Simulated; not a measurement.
# LiBa2OsO6, PBE: a self-consistent calculation at fixed positions

Program: an electronic-structure code (development build), plane waves with its own PAW datasets. The cell is strained, with displaced atoms. It was generated, and needn't be a real material.

## Input

Lengths are in Å, energies in eV and positions fractional. Keys for the starting density, mixing and convergence are left out.

```yaml
crystal:
  lattice:
    - [0.02113, 3.849698, 3.998227]
    - [3.969828, -0.011547, 4.030904]
    - [3.981608, 3.894155, -0.023326]
  atoms:
    - { symbol: Li, position: [0.485595, 0.506621, 0.502215] }
    - { symbol: Ba, position: [0.240026, 0.245668, 0.259254] }
    - { symbol: Ba, position: [0.728431, 0.750746, 0.755965] }
    - { symbol: Os, position: [0.012901, 0.987183, 0.99774] }
    - { symbol: O, position: [0.761881, 0.258281, 0.224221] }
    - { symbol: O, position: [0.237616, 0.778578, 0.233851] }
    - { symbol: O, position: [0.208444, 0.777382, 0.754177] }
    - { symbol: O, position: [0.772001, 0.242198, 0.75716] }
    - { symbol: O, position: [0.234887, 0.237226, 0.772601] }
    - { symbol: O, position: [0.765727, 0.769395, 0.231781] }
kpoints:
  mp_grid: { grid: [4, 4, 4], shift: [0.5, 0.5, 0.5] }
magnetization:
  spin_polarized: false
scf:
  occupations: { method: fermi_dirac }
  lower_state_search: "off"
hamiltonian:
  pseudopotentials: { kind: paw }
  xc: pbe
total_charge: -1
basis:
  ecutwfc: 420
```

## Result

- Free energy: -26885.9053 eV per cell, -2688.5905 eV per atom (its zero depends on the PAW datasets)
- Energy extrapolated to zero smearing: -26885.7995 eV per cell
- Valence electrons: 76
- k-points at the start of the run: 32
- Spin: not polarised

Electrons near each atom are the smooth valence density's integral over a sphere (radii in Å: Li 1.40, Ba 1.40, Os 1.40, O 0.95). The spheres may overlap, only waves up to 11 Å⁻¹ are summed, and the values aren't ionic charges.

| Atom | Electrons |
|---|---|
| Li 1 | 3.46 |
| Ba 2 | 7.51 |
| Ba 3 | 7.51 |
| Os 4 | 16.64 |
| O 5 | 5.73 |
| O 6 | 5.84 |
| O 7 | 5.83 |
| O 8 | 5.78 |
| O 9 | 5.77 |
| O 10 | 5.78 |

Long-wave Fourier components of the smooth valence density, as its integral over the cell times exp(-iG·r), in electrons:

| h k l | d, Å | Re | Im |
|---|---|---|---|
| 0 0 1 | 4.598 | 12.8 | 0.28 |
| 0 1 0 | 4.579 | 12.8 | 0.76 |
| 1 1 1 | 4.561 | 11.3 | -0.02 |
| 1 0 0 | 4.529 | 13.1 | -0.99 |
| 1 1 0 | 4.026 | 13.2 | -2.03 |
| 0 1 1 | 3.965 | 13.2 | 1.03 |
| 1 0 1 | 3.877 | 13.2 | 0.40 |
| 1 2 1 | 2.828 | 7.61 | 1.12 |
| 1 0 -1 | 2.822 | 7.86 | -0.53 |
| 0 1 -1 | 2.813 | 7.73 | 0.17 |
| 1 1 2 | 2.784 | 7.50 | -0.74 |
| 2 1 1 | 2.773 | 7.20 | 2.97 |
| 1 -1 0 | 2.761 | 7.59 | -2.41 |
| 1 1 -1 | 2.426 | 4.88 | -0.41 |

This state isn't known to be the ground state.
